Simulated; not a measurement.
# Bi8Rh4, a composed functional: a self-consistent calculation at fixed positions

Program: an electronic-structure code (development build), plane waves with its own PAW datasets. The cell is strained, with displaced atoms. It was generated, and needn't be a real material.

## Input

Lengths are in Å, energies in eV and positions fractional. Keys for the starting density, mixing and convergence are left out.

```yaml
crystal:
  lattice:
    - [6.922438, 0.165003, -0.010392]
    - [0.161994, 6.7544, 0.040346]
    - [-3.249736, -0.040653, 6.083941]
  atoms:
    - { symbol: Bi, position: [0.325736, 0.376429, 0.145092] }
    - { symbol: Bi, position: [0.621071, 0.875381, 0.323889] }
    - { symbol: Bi, position: [0.64767, 0.619112, 0.815902] }
    - { symbol: Bi, position: [0.354102, 0.165395, 0.668471] }
    - { symbol: Bi, position: [0.186054, 0.644506, 0.379547] }
    - { symbol: Bi, position: [0.842851, 0.119205, 0.160773] }
    - { symbol: Bi, position: [0.814936, 0.363686, 0.633481] }
    - { symbol: Bi, position: [0.167468, 0.899466, 0.88153] }
    - { symbol: Rh, position: [0.267497, 0.020478, 0.286199] }
    - { symbol: Rh, position: [0.67712, 0.504899, 0.183255] }
    - { symbol: Rh, position: [0.73088, 0.985722, 0.699501] }
    - { symbol: Rh, position: [0.297195, 0.485631, 0.782361] }
kpoints:
  mp_grid: { grid: [3, 3, 3], shift: [0.5, 0.0, 0.0] }
magnetization:
  spin_polarized: false
scf:
  occupations: { method: fermi_dirac, width: 0.0396 }
  lower_state_search: "off"
hamiltonian:
  pseudopotentials: { kind: paw }
  xc: { exchange: r2scan, correlation: pbe }
basis:
  ecutwfc: 500
```

## Result

- Free energy: -124932.0914 eV per cell, -10411.0076 eV per atom (its zero depends on the PAW datasets)
- Energy extrapolated to zero smearing: -124932.0854 eV per cell
- Valence electrons: 188
- k-points at the start of the run: 14
- Spin: not polarised

Electrons near each atom are the smooth valence density's integral over a sphere (radii in Å: Bi 1.40, Rh 1.40). The spheres may overlap, only waves up to 11 Å⁻¹ are summed, and the values aren't ionic charges.

| Atom | Electrons |
|---|---|
| Bi 1 | 13.07 |
| Bi 2 | 13.13 |
| Bi 3 | 13.11 |
| Bi 4 | 13.09 |
| Bi 5 | 12.90 |
| Bi 6 | 12.89 |
| Bi 7 | 12.94 |
| Bi 8 | 12.90 |
| Rh 9 | 16.60 |
| Rh 10 | 16.41 |
| Rh 11 | 16.47 |
| Rh 12 | 16.67 |

Long-wave Fourier components of the smooth valence density, as its integral over the cell times exp(-iG·r), in electrons:

| h k l | d, Å | Re | Im |
|---|---|---|---|
| 0 1 0 | 6.748 | 0.39 | -4.53 |
| 1 0 0 | 6.096 | -21.5 | -3.73 |
| 0 0 1 | 6.079 | 0.45 | 0.50 |
| 1 0 -1 | 5.926 | 4.04 | -1.71 |
| 1 1 0 | 4.635 | 6.99 | -0.48 |
| 0 1 1 | 4.544 | -7.14 | -6.47 |
| 1 1 -1 | 4.532 | 32.9 | -1.85 |
| 0 1 -1 | 4.490 | -11.8 | 5.31 |
| 1 -1 0 | 4.420 | 12.3 | 2.29 |
| 1 -1 -1 | 4.378 | 31.1 | -8.37 |
| 1 0 1 | 3.547 | -3.54 | -1.81 |
| 2 0 -1 | 3.456 | 10.5 | 1.32 |
| 1 0 -2 | 3.447 | -13.2 | -5.85 |
| 0 2 0 | 3.374 | 42.8 | 1.49 |

This state isn't known to be the ground state.
